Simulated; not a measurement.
# PTmCa2Cl3, a composed functional: a self-consistent calculation at fixed positions

Program: an electronic-structure code (development build), plane waves with its own PAW datasets. The cell is a crystal's, with a point defect. It was generated, and needn't be a real material.

## Input

Lengths are in Å, energies in eV and positions fractional. Keys for the starting density, mixing and convergence are left out.

```yaml
crystal:
  lattice:
    - [5.801898, 0.133356, 0.170606]
    - [0.133356, 5.769773, 0.002571]
    - [0.170606, 0.002571, 5.620292]
  atoms:
    - { symbol: P, position: [0.00068, 0.000815, 0.996031] }
    - { symbol: Tm, position: [0.498107, 0.003921, 0.002325] }
    - { symbol: Ca, position: [0.001825, 0.502812, 0.993598] }
    - { symbol: Ca, position: [0.998614, 0.999195, 0.494294] }
    - { symbol: Cl, position: [0.00528, 0.514865, 0.495305] }
    - { symbol: Cl, position: [0.493655, 0.002289, 0.496875] }
    - { symbol: Cl, position: [0.500307, 0.503073, 0.003645] }
kpoints:
  mp_grid: { grid: [3, 3, 3], shift: [0.5, 0.5, 0.5] }
magnetization:
  spin_polarized: false
scf:
  occupations: { method: cold, width: 0.0834 }
  lower_state_search: "off"
hamiltonian:
  pseudopotentials: { kind: paw }
  xc: { exchange: { pbe: 0.65, slater: 0.35 }, correlation: pbesol }
basis:
  ecutwfc: 420
```

## Result

- Free energy: -20357.9712 eV per cell, -2908.2816 eV per atom (its zero depends on the PAW datasets)
- Energy extrapolated to zero smearing: -20357.9861 eV per cell
- Valence electrons: 69
- k-points at the start of the run: 14
- Spin: not polarised

Electrons near each atom are the smooth valence density's integral over a sphere (radii in Å: P 1.39, Tm 1.40, Ca 1.40, Cl 1.28). The spheres may overlap, only waves up to 11 Å⁻¹ are summed, and the values aren't ionic charges.

| Atom | Electrons |
|---|---|
| P 1 | 4.52 |
| Tm 2 | 20.86 |
| Ca 3 | 8.42 |
| Ca 4 | 8.44 |
| Cl 5 | 6.22 |
| Cl 6 | 6.22 |
| Cl 7 | 6.21 |

Long-wave Fourier components of the smooth valence density, as its integral over the cell times exp(-iG·r), in electrons:

| h k l | d, Å | Re | Im |
|---|---|---|---|
| 1 0 0 | 5.789 | -5.79 | -0.70 |
| 0 1 0 | 5.765 | 18.4 | 0.25 |
| 0 0 1 | 5.613 | 18.3 | -0.58 |
| 1 1 0 | 4.183 | -20.0 | 0.91 |
| 1 0 1 | 4.156 | -20.0 | 0.45 |
| 0 1 -1 | 4.024 | 2.79 | -0.12 |
| 0 1 1 | 4.019 | 2.80 | -1.24 |
| 1 -1 0 | 3.994 | -19.7 | -1.15 |
| 1 0 -1 | 3.915 | -19.6 | -0.44 |
| 1 1 1 | 3.424 | -14.5 | -0.28 |
| 1 -1 1 | 3.321 | -14.6 | -0.18 |
| 1 1 -1 | 3.288 | -14.6 | -0.15 |
| 1 -1 -1 | 3.192 | -14.6 | -0.08 |
| 2 0 0 | 2.895 | 38.1 | 0.36 |

This state isn't known to be the ground state.
